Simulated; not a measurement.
# BiNaF6, a composed functional: a self-consistent calculation at fixed positions

Program: an electronic-structure code (development build), plane waves with its own PAW datasets. The cell is strained, with displaced atoms. It was generated, and needn't be a real material.

## Input

Lengths are in Å, energies in eV and positions fractional. Keys for the starting density, mixing and convergence are left out.

```yaml
crystal:
  lattice:
    - [5.519089, 0.019299, -0.013505]
    - [-2.742832, 4.664916, -0.147627]
    - [-0.023623, -3.281117, 5.25422]
  atoms:
    - { symbol: Bi, position: [0.00371, 0.975896, 0.017283] }
    - { symbol: Na, position: [0.483396, 0.951569, 0.474307] }
    - { symbol: F, position: [0.392468, 0.192996, 0.251708] }
    - { symbol: F, position: [0.99339, 0.435896, 0.230748] }
    - { symbol: F, position: [0.821676, 0.841692, 0.245467] }
    - { symbol: F, position: [0.603538, 0.814629, 0.78167] }
    - { symbol: F, position: [0.995253, 0.588402, 0.793513] }
    - { symbol: F, position: [0.167317, 0.157692, 0.76128] }
kpoints:
  mp_grid: { grid: [4, 5, 4], shift: [0.0, 0.5, 0.5] }
magnetization:
  spin_polarized: false
scf:
  occupations: { method: fermi_dirac }
  lower_state_search: "off"
hamiltonian:
  pseudopotentials: { kind: paw }
  xc: { exchange: r2scan, correlation: pbe }
basis:
  ecutwfc: 500
```

## Result

- Free energy: -18756.4428 eV per cell, -2344.5553 eV per atom (its zero depends on the PAW datasets)
- Energy extrapolated to zero smearing: -18756.4428 eV per cell
- Valence electrons: 66
- k-points at the start of the run: 40
- Spin: not polarised

Electrons near each atom are the smooth valence density's integral over a sphere (radii in Å: Bi 1.40, Na 1.40, F 0.96). The spheres may overlap, only waves up to 11 Å⁻¹ are summed, and the values aren't ionic charges.

| Atom | Electrons |
|---|---|
| Bi 1 | 13.17 |
| Na 2 | 8.13 |
| F 3 | 6.74 |
| F 4 | 6.66 |
| F 5 | 6.75 |
| F 6 | 6.68 |
| F 7 | 6.80 |
| F 8 | 6.65 |

Long-wave Fourier components of the smooth valence density, as the integral over the cell of the density times exp(-iG·r), in electrons:

| h k l | d, Å | Re | Im |
|---|---|---|---|
| 0 0 1 | 5.143 | 7.92 | -2.75 |
| 0 1 -1 | 4.550 | 8.14 | 2.24 |
| 1 0 0 | 4.506 | 11.6 | -0.52 |
| 1 -1 0 | 4.492 | 7.86 | -0.95 |
| 1 0 -1 | 4.123 | 15.5 | 0.94 |
| 1 -1 1 | 4.090 | 10.3 | -1.94 |
| 0 1 0 | 3.883 | 16.8 | 4.30 |
| 0 1 -2 | 3.073 | 16.0 | 2.87 |
| 1 -1 -1 | 2.949 | 17.2 | -2.65 |
| 1 0 1 | 2.945 | 18.5 | 1.46 |
| 2 -1 0 | 2.760 | -0.42 | -3.52 |
| 1 1 -1 | 2.718 | 0.69 | 2.20 |
| 1 -2 1 | 2.703 | -2.55 | -5.96 |
| 1 0 -2 | 2.635 | -5.65 | 2.45 |

This state isn't known to be the ground state.
